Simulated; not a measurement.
# Ge2NiZnNa4, a composed functional +U: a self-consistent calculation at fixed positions

Program: an electronic-structure code (development build), plane waves with its own PAW datasets. The cell is a crystal's, with a point defect. It was generated, and needn't be a real material.

## Input

Lengths are in Å, energies in eV and positions fractional. Keys for the starting density, mixing and convergence are left out.

```yaml
crystal:
  lattice:
    - [4.428142, 3.46448, 0.026676]
    - [4.53841, -3.601088, -0.097365]
    - [0.042297, -0.091949, -5.369612]
  atoms:
    - { symbol: Ge, position: [0.770709, 0.22696, 0.74527] }
    - { symbol: Ge, position: [0.223082, 0.767259, 0.260374] }
    - { symbol: Ni, position: [0.499329, 0.505128, 0.990683] }
    - { symbol: Zn, position: [0.502687, 0.492415, 0.510456] }
    - { symbol: Na, position: [0.296468, 0.0421, 0.747736] }
    - { symbol: Na, position: [0.695464, 0.969754, 0.249755] }
    - { symbol: Na, position: [0.025529, 0.32117, 0.242751] }
    - { symbol: Na, position: [0.9679, 0.686875, 0.75714] }
kpoints:
  mp_grid: { grid: [4, 3, 4], shift: [0.0, 0.0, 0.0] }
magnetization:
  spin_polarized: false
scf:
  occupations: { method: fermi_dirac, width: 0.0331 }
  lower_state_search: "off"
hamiltonian:
  pseudopotentials: { kind: paw }
  xc: { exchange: b88, correlation: vwn5 }
  hubbard:
    projectors: all-electron-ortho-atomic
    sites: [{ species: Ni, l: d, u_eff: 2.84 }]
basis:
  ecutwfc: 420
```

## Result

- Free energy: -23923.0571 eV per cell, -2990.3821 eV per atom (its zero depends on the PAW datasets)
- Energy extrapolated to zero smearing: -23923.0451 eV per cell
- Valence electrons: 94
- k-points at the start of the run: 26
- Spin: not polarised

Electrons near each atom are the smooth valence density's integral over a sphere (radii in Å: Ge 1.40, Ni 1.38, Zn 1.40, Na 1.40). The spheres may overlap, only waves up to 11 Å⁻¹ are summed, and the values aren't ionic charges.

| Atom | Electrons |
|---|---|
| Ge 1 | 13.11 |
| Ge 2 | 13.01 |
| Ni 3 | 17.55 |
| Zn 4 | 11.51 |
| Na 5 | 8.29 |
| Na 6 | 8.29 |
| Na 7 | 8.29 |
| Na 8 | 8.30 |

Eigenvalues of the Hubbard occupation matrices (for one spin):

- Ni 3 3d: 0.86 0.86 0.91 0.96 0.96

Long-wave Fourier components of the smooth valence density, as its integral over the cell times exp(-iG·r), in electrons:

| h k l | d, Å | Re | Im |
|---|---|---|---|
| 0 1 0 | 5.630 | -15.0 | -0.32 |
| 1 0 0 | 5.466 | -12.7 | 0.39 |
| 0 0 1 | 5.367 | 5.34 | 1.68 |
| 1 1 0 | 4.481 | 32.9 | 0.89 |
| 0 1 1 | 3.958 | 5.93 | -0.32 |
| 1 0 -1 | 3.863 | 5.50 | 1.92 |
| 0 1 -1 | 3.815 | -18.0 | 1.48 |
| 1 0 1 | 3.796 | -15.7 | -1.35 |
| 1 -1 0 | 3.530 | -1.26 | -0.32 |
| 1 1 1 | 3.465 | 5.11 | 0.76 |
| 1 1 -1 | 3.415 | 3.20 | -2.04 |
| 1 -1 -1 | 2.997 | -14.8 | -1.51 |
| 1 -1 1 | 2.904 | 26.5 | 3.93 |
| 0 2 0 | 2.815 | 6.36 | -1.16 |

This state isn't known to be the ground state.
